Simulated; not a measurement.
# Cu4F6, a composed functional: a self-consistent calculation at fixed positions

Program: an electronic-structure code (development build), plane waves with its own PAW datasets. The cell is a known structure type with other elements put in, at an estimated volume. It was generated, and needn't be a real material.

## Input

Lengths are in Å, energies in eV and positions fractional. Keys for the starting density, mixing and convergence are left out.

```yaml
crystal:
  lattice:
    - [5.13871967, 0.0, 0.0]
    - [-2.56935984, 4.45026781, 0.0]
    - [-2.56935984, 1.48342227, 4.84336382]
  atoms:
    - { symbol: Cu, position: [0.34766, 0.65234, 0.04298] }
    - { symbol: Cu, position: [0.15234, 0.84766, 0.45702] }
    - { symbol: Cu, position: [0.65234, 0.34766, 0.95702] }
    - { symbol: Cu, position: [0.84766, 0.15234, 0.54298] }
    - { symbol: F, position: [0.5549, 0.75, 0.75] }
    - { symbol: F, position: [0.25, 0.0549, 0.75] }
    - { symbol: F, position: [0.9451, 0.4451, 0.75] }
    - { symbol: F, position: [0.4451, 0.25, 0.25] }
    - { symbol: F, position: [0.75, 0.9451, 0.25] }
    - { symbol: F, position: [0.0549, 0.5549, 0.25] }
kpoints:
  mp_grid: { grid: [4, 4, 4], shift: [0.0, 0.0, 0.5] }
magnetization:
  spin_polarized: false
scf:
  occupations: { method: gaussian, width: 0.0138 }
  lower_state_search: "off"
hamiltonian:
  pseudopotentials: { kind: paw }
  xc: { exchange: r2scan, correlation: pbe }
basis:
  ecutwfc: 500
```

## Result

- Free energy: -31378.1940 eV per cell, -3137.8194 eV per atom (its zero depends on the PAW datasets)
- Energy extrapolated to zero smearing: -31378.1930 eV per cell
- Valence electrons: 118
- k-points at the start of the run: 10
- Spin: not polarised

Electrons near each atom are the smooth valence density's integral over a sphere (radii in Å: Cu 1.40, F 0.96). The spheres may overlap, only waves up to 11 Å⁻¹ are summed, and the values aren't ionic charges.

| Atom | Electrons |
|---|---|
| Cu 1 | 18.52 |
| Cu 2 | 18.52 |
| Cu 3 | 18.52 |
| Cu 4 | 18.52 |
| F 5 | 6.78 |
| F 6 | 6.78 |
| F 7 | 6.78 |
| F 8 | 6.78 |
| F 9 | 6.78 |
| F 10 | 6.78 |

Long-wave Fourier components of the smooth valence density, as its integral over the cell times exp(-iG·r), in electrons:

| h k l | d, Å | Re | Im |
|---|---|---|---|
| 0 1 1 | 3.795 | -25.2 | 0.00 |
| 1 0 -1 | 3.795 | -25.2 | 0.00 |
| 1 -1 0 | 3.795 | -25.2 | 0.00 |
| 0 1 -1 | 2.814 | -40.3 | 0.00 |
| 1 0 1 | 2.814 | -40.3 | 0.00 |
| 1 -1 -2 | 2.814 | -40.3 | 0.00 |
| 1 -2 -1 | 2.569 | 39.6 | 0.00 |
| 1 1 0 | 2.569 | 39.6 | 0.00 |
| 2 -1 -1 | 2.569 | 39.6 | 0.00 |
| 0 0 2 | 2.422 | 16.2 | 0.00 |
| 1 -2 0 | 2.270 | 22.8 | 0.00 |
| 1 -2 -2 | 2.270 | -22.8 | 0.00 |
| 1 1 -1 | 2.270 | -22.8 | 0.00 |
| 2 -1 0 | 2.270 | -22.8 | 0.00 |

This state isn't known to be the ground state.
